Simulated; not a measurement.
# CuAu2Ca2Br2, r2SCAN: a self-consistent calculation at fixed positions

Program: an electronic-structure code (development build), plane waves with its own PAW datasets. The cell is a known structure type with other elements put in, at an estimated volume. It was generated, and needn't be a real material.

## Input

Lengths are in Å, energies in eV and positions fractional. Keys for the starting density, mixing and convergence are left out.

```yaml
crystal:
  lattice:
    - [0.0, 4.021089, 0.0]
    - [4.021089, 0.0, 0.0]
    - [2.010545, 2.010545, -8.95743]
  atoms:
    - { symbol: Cu, position: [0.0, 0.0, 0.0] }
    - { symbol: Au, position: [0.5, 0.0, 0.0] }
    - { symbol: Au, position: [0.0, 0.5, 0.0] }
    - { symbol: Ca, position: [0.4097, 0.4097, 0.1806] }
    - { symbol: Ca, position: [0.5903, 0.5903, 0.8194] }
    - { symbol: Br, position: [0.1707, 0.1707, 0.6586] }
    - { symbol: Br, position: [0.8293, 0.8293, 0.3414] }
kpoints:
  mp_grid: { grid: [5, 5, 2], shift: [0.5, 0.5, 0.5] }
magnetization:
  spin_polarized: false
scf:
  occupations: { method: gaussian, width: 0.1579 }
  lower_state_search: "off"
hamiltonian:
  pseudopotentials: { kind: paw }
  xc: r2scan
basis:
  ecutwfc: 500
```

## Result

- Free energy: -42183.8141 eV per cell, -6026.2592 eV per atom (its zero depends on the PAW datasets)
- Energy extrapolated to zero smearing: -42183.8026 eV per cell
- Valence electrons: 91
- k-points at the start of the run: 15
- Spin: not polarised

Electrons near each atom are the smooth valence density's integral over a sphere (radii in Å: Cu 1.40, Au 1.40, Ca 1.40, Br 1.40). The spheres may overlap, only waves up to 11 Å⁻¹ are summed, and the values aren't ionic charges.

| Atom | Electrons |
|---|---|
| Cu 1 | 22.06 |
| Au 2 | 19.15 |
| Au 3 | 19.15 |
| Ca 4 | 8.85 |
| Ca 5 | 8.85 |
| Br 6 | 6.11 |
| Br 7 | 6.11 |

Long-wave Fourier components of the smooth valence density, as its integral over the cell times exp(-iG·r), in electrons:

| h k l | d, Å | Re | Im |
|---|---|---|---|
| 0 0 1 | 8.957 | 54.9 | 0.00 |
| 0 0 2 | 4.479 | 33.9 | 0.00 |
| 0 1 0 | 3.924 | 8.72 | 0.00 |
| 0 1 1 | 3.924 | 8.72 | 0.00 |
| 1 0 0 | 3.924 | 8.72 | 0.00 |
| 1 0 1 | 3.924 | 8.72 | 0.00 |
| 0 1 2 | 3.335 | 9.81 | 0.00 |
| 0 1 -1 | 3.335 | 9.81 | 0.00 |
| 1 0 2 | 3.335 | 9.81 | 0.00 |
| 1 0 -1 | 3.335 | 9.81 | 0.00 |
| 0 0 3 | 2.986 | 32.8 | 0.00 |
| 1 1 1 | 2.843 | 7.85 | 0.00 |
| 1 -1 0 | 2.843 | 7.85 | 0.00 |
| 1 1 0 | 2.710 | -5.43 | 0.00 |

This state isn't known to be the ground state.
